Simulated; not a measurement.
# Li6Pr2In4, PBE +U: a self-consistent calculation at fixed positions

Program: an electronic-structure code (development build), plane waves with its own PAW datasets. The cell is a known structure type with other elements put in, at an estimated volume. It was generated, and needn't be a real material.

## Input

Lengths are in Å, energies in eV and positions fractional. Keys for the starting density, mixing and convergence are left out.

```yaml
crystal:
  lattice:
    - [4.47211164, 7.74591439, 0.0]
    - [-2.23605582, 3.87295719, 0.0]
    - [0.0, 0.0, 7.09631244]
  atoms:
    - { symbol: Li, position: [0.16665, 0.3334, 0.648] }
    - { symbol: Li, position: [0.66665, 0.3334, 0.648] }
    - { symbol: Li, position: [0.33335, 0.6666, 0.352] }
    - { symbol: Li, position: [0.83335, 0.6666, 0.352] }
    - { symbol: Li, position: [0.0, 0.0, 0.5] }
    - { symbol: Li, position: [0.5, 0.0, 0.5] }
    - { symbol: Pr, position: [0.0, 0.0, 0.0], spin: 2.0 }
    - { symbol: Pr, position: [0.5, 0.0, 0.0], spin: -2.0 }
    - { symbol: In, position: [0.16665, 0.3334, 0.24792] }
    - { symbol: In, position: [0.66665, 0.3334, 0.24792] }
    - { symbol: In, position: [0.33335, 0.6666, 0.75208] }
    - { symbol: In, position: [0.83335, 0.6666, 0.75208] }
kpoints:
  mp_grid: { grid: [3, 5, 3], shift: [0.5, 0.0, 0.0] }
magnetization:
  spin_polarized: true
scf:
  occupations: { method: fermi_dirac }
hamiltonian:
  pseudopotentials: { kind: paw }
  xc: pbe
  hubbard:
    projectors: all-electron-ortho-atomic
    sites: [{ species: Pr, l: f, u_eff: 3.88 }]
basis:
  ecutwfc: 420
```

## Result

- Free energy: -37489.8767 eV per cell, -3124.1564 eV per atom (its zero depends on the PAW datasets)
- Energy extrapolated to zero smearing: -37489.7319 eV per cell
- Valence electrons: 96
- k-points at the start of the run: 23
- Spin: collinear
- Total spin moment of the cell: about 0.0 μB

Electrons near each atom are the smooth valence density's integral over a sphere (radii in Å: Li 1.40, Pr 1.40, In 1.40). The spheres may overlap, only waves up to 11 Å⁻¹ are summed, and the values aren't ionic charges. The spin moments are the program's own, from other spheres that don't overlap.

| Atom | Electrons | Spin moment, μB |
|---|---|---|
| Li 1 | 2.86 | 0.00 |
| Li 2 | 2.86 | 0.00 |
| Li 3 | 2.86 | 0.00 |
| Li 4 | 2.86 | 0.00 |
| Li 5 | 2.68 | 0.00 |
| Li 6 | 2.68 | 0.00 |
| Pr 7 | 10.42 | 2.06 |
| Pr 8 | 10.42 | -2.06 |
| In 9 | 11.60 | 0.01 |
| In 10 | 11.60 | -0.01 |
| In 11 | 11.60 | -0.01 |
| In 12 | 11.60 | 0.01 |

Long-wave Fourier components of the smooth valence density, as its integral over the cell times exp(-iG·r), in electrons:

| h k l | d, Å | Re | Im |
|---|---|---|---|
| 0 0 1 | 7.096 | 10.7 | 0.00 |
| 2 0 0 | 3.873 | -3.32 | 0.00 |
| 0 1 0 | 3.873 | -3.35 | 0.00 |
| 2 1 0 | 3.873 | -3.33 | 0.00 |
| 0 0 2 | 3.548 | -19.2 | 0.00 |
| 2 0 1 | 3.400 | -12.2 | 0.00 |
| 2 0 -1 | 3.400 | 34.5 | 0.00 |
| 0 1 1 | 3.400 | -12.3 | 0.00 |
| 0 1 -1 | 3.400 | 34.6 | 0.00 |
| 2 1 1 | 3.400 | 34.5 | 0.00 |
| 2 1 -1 | 3.400 | -12.3 | 0.00 |
| 2 0 2 | 2.616 | 20.1 | 0.00 |
| 2 0 -2 | 2.616 | 32.8 | 0.00 |
| 0 1 2 | 2.616 | 20.1 | 0.00 |

This state isn't known to be the ground state. An open f shell has many self-consistent states, and a run often ends in a higher one.
